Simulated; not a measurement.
# Se4Lu2Al2, a composed functional: a self-consistent calculation at fixed positions

Program: an electronic-structure code (development build), plane waves with its own PAW datasets. The cell is a known structure type with other elements put in, then strained and with its atoms displaced. It was generated, and needn't be a real material.

## Input

Lengths are in Å, energies in eV and positions fractional. Keys for the starting density, mixing and convergence are left out.

```yaml
crystal:
  lattice:
    - [0.034986, 5.857908, -0.002183]
    - [5.810842, 0.034986, -0.024017]
    - [2.946264, 2.94857, -5.720809]
  atoms:
    - { symbol: Se, position: [0.378507, 0.372578, 0.736167] }
    - { symbol: Se, position: [0.595928, 0.130203, 0.264331] }
    - { symbol: Se, position: [0.85112, 0.844856, 0.76865] }
    - { symbol: Se, position: [0.115419, 0.586451, 0.275912] }
    - { symbol: Lu, position: [0.985703, 0.023639, 0.973615] }
    - { symbol: Lu, position: [0.727319, 0.240746, 0.513451] }
    - { symbol: Al, position: [0.544754, 0.500614, 0.997099] }
    - { symbol: Al, position: [0.227471, 0.720842, 0.477005] }
kpoints:
  mp_grid: { grid: [4, 4, 3], shift: [0.0, 0.5, 0.5] }
magnetization:
  spin_polarized: false
scf:
  occupations: { method: gaussian, width: 0.0244 }
  lower_state_search: "off"
hamiltonian:
  pseudopotentials: { kind: paw }
  xc:
    exchange: { pbe: { weight: 1.0, kappa: 0.76, mu: 0.1335 } }
    correlation: { pbe: { weight: 1.0, beta: 0.0745 } }
total_charge: 2
basis:
  ecutwfc: 420
```

## Result

- Free energy: -51969.0585 eV per cell, -6496.1323 eV per atom (its zero depends on the PAW datasets)
- Energy extrapolated to zero smearing: -51969.0566 eV per cell
- Valence electrons: 118
- k-points at the start of the run: 24
- Spin: not polarised

Electrons near each atom are the smooth valence density's integral over a sphere (radii in Å: Se 1.40, Lu 1.40, Al 1.40). The spheres may overlap, only waves up to 11 Å⁻¹ are summed, and the values aren't ionic charges.

| Atom | Electrons |
|---|---|
| Se 1 | 15.28 |
| Se 2 | 15.24 |
| Se 3 | 15.34 |
| Se 4 | 15.23 |
| Lu 5 | 22.97 |
| Lu 6 | 23.23 |
| Al 7 | 2.13 |
| Al 8 | 2.05 |

Long-wave Fourier components of the smooth valence density, as its integral over the cell times exp(-iG·r), in electrons:

| h k l | d, Å | Re | Im |
|---|---|---|---|
| 0 0 1 | 5.708 | -3.41 | 5.40 |
| 1 0 1 | 5.213 | 18.4 | -11.8 |
| 1 0 0 | 5.210 | 14.1 | 22.3 |
| 0 1 1 | 5.196 | 19.3 | 22.6 |
| 0 1 0 | 5.161 | 16.2 | -24.5 |
| 1 1 1 | 4.150 | 0.24 | -2.34 |
| 1 -1 0 | 4.101 | -0.14 | 1.34 |
| 1 1 2 | 3.367 | 39.5 | -40.8 |
| 1 1 0 | 3.346 | 28.2 | 47.9 |
| 1 -1 -1 | 3.339 | 40.0 | -41.8 |
| 1 -1 1 | 3.322 | 39.7 | 52.6 |
| 0 1 2 | 3.195 | 13.8 | -11.4 |
| 1 0 2 | 3.192 | 16.9 | 28.4 |
| 1 0 -1 | 3.190 | 24.5 | -15.0 |

This state isn't known to be the ground state.
